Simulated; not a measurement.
# Au5Fe, PBE: a self-consistent calculation at fixed positions

Program: an electronic-structure code (development build), plane waves with its own PAW datasets. The cell is a known structure type with other elements put in, at an estimated volume. It was generated, and needn't be a real material.

## Input

Lengths are in Å, energies in eV and positions fractional. Keys for the starting density, mixing and convergence are left out.

```yaml
crystal:
  lattice:
    - [5.305523, 0.0, 0.0]
    - [-2.652761, 4.594718, 0.0]
    - [0.0, 0.0, 4.290032]
  atoms:
    - { symbol: Au, position: [0.5, 0.0, 0.5] }
    - { symbol: Au, position: [0.5, 0.5, 0.5] }
    - { symbol: Au, position: [0.0, 0.5, 0.5] }
    - { symbol: Au, position: [0.3333, 0.6667, 0.0] }
    - { symbol: Au, position: [0.6666, 0.3333, 0.0] }
    - { symbol: Fe, position: [0.0, 0.0, 0.0] }
kpoints:
  mp_grid: { grid: [4, 4, 4], shift: [0.0, 0.0, 0.0] }
magnetization:
  spin_polarized: false
scf:
  occupations: { method: fermi_dirac }
  lower_state_search: "off"
hamiltonian:
  pseudopotentials: { kind: paw }
  xc: pbe
basis:
  ecutwfc: 420
```

## Result

- Free energy: -70222.0011 eV per cell, -11703.6669 eV per atom (its zero depends on the PAW datasets)
- Energy extrapolated to zero smearing: -70221.8041 eV per cell
- Valence electrons: 111
- k-points at the start of the run: 21
- Spin: not polarised

Electrons near each atom are the smooth valence density's integral over a sphere (radii in Å: Au 1.40, Fe 1.40). The spheres may overlap, only waves up to 11 Å⁻¹ are summed, and the values aren't ionic charges.

| Atom | Electrons |
|---|---|
| Au 1 | 18.19 |
| Au 2 | 18.20 |
| Au 3 | 18.20 |
| Au 4 | 18.12 |
| Au 5 | 18.12 |
| Fe 6 | 14.91 |

Long-wave Fourier components of the smooth valence density, as its integral over the cell times exp(-iG·r), in electrons:

| h k l | d, Å | Re | Im |
|---|---|---|---|
| 0 1 0 | 4.595 | -16.9 | 0.00 |
| 1 0 0 | 4.595 | -16.9 | 0.00 |
| 1 -1 0 | 4.595 | -16.9 | 0.00 |
| 0 0 1 | 4.290 | -1.47 | 0.00 |
| 0 1 1 | 3.136 | 11.7 | 0.00 |
| 0 1 -1 | 3.136 | 11.7 | 0.00 |
| 1 0 1 | 3.136 | 11.7 | 0.00 |
| 1 0 -1 | 3.136 | 11.7 | 0.00 |
| 1 -1 1 | 3.136 | 11.7 | 0.00 |
| 1 -1 -1 | 3.136 | 11.7 | 0.00 |
| 1 1 0 | 2.653 | 20.9 | 0.01 |
| 1 -2 0 | 2.653 | 20.9 | 0.01 |
| 2 -1 0 | 2.653 | 20.9 | 0.01 |
| 0 2 0 | 2.297 | 26.9 | 0.00 |

This state isn't known to be the ground state.
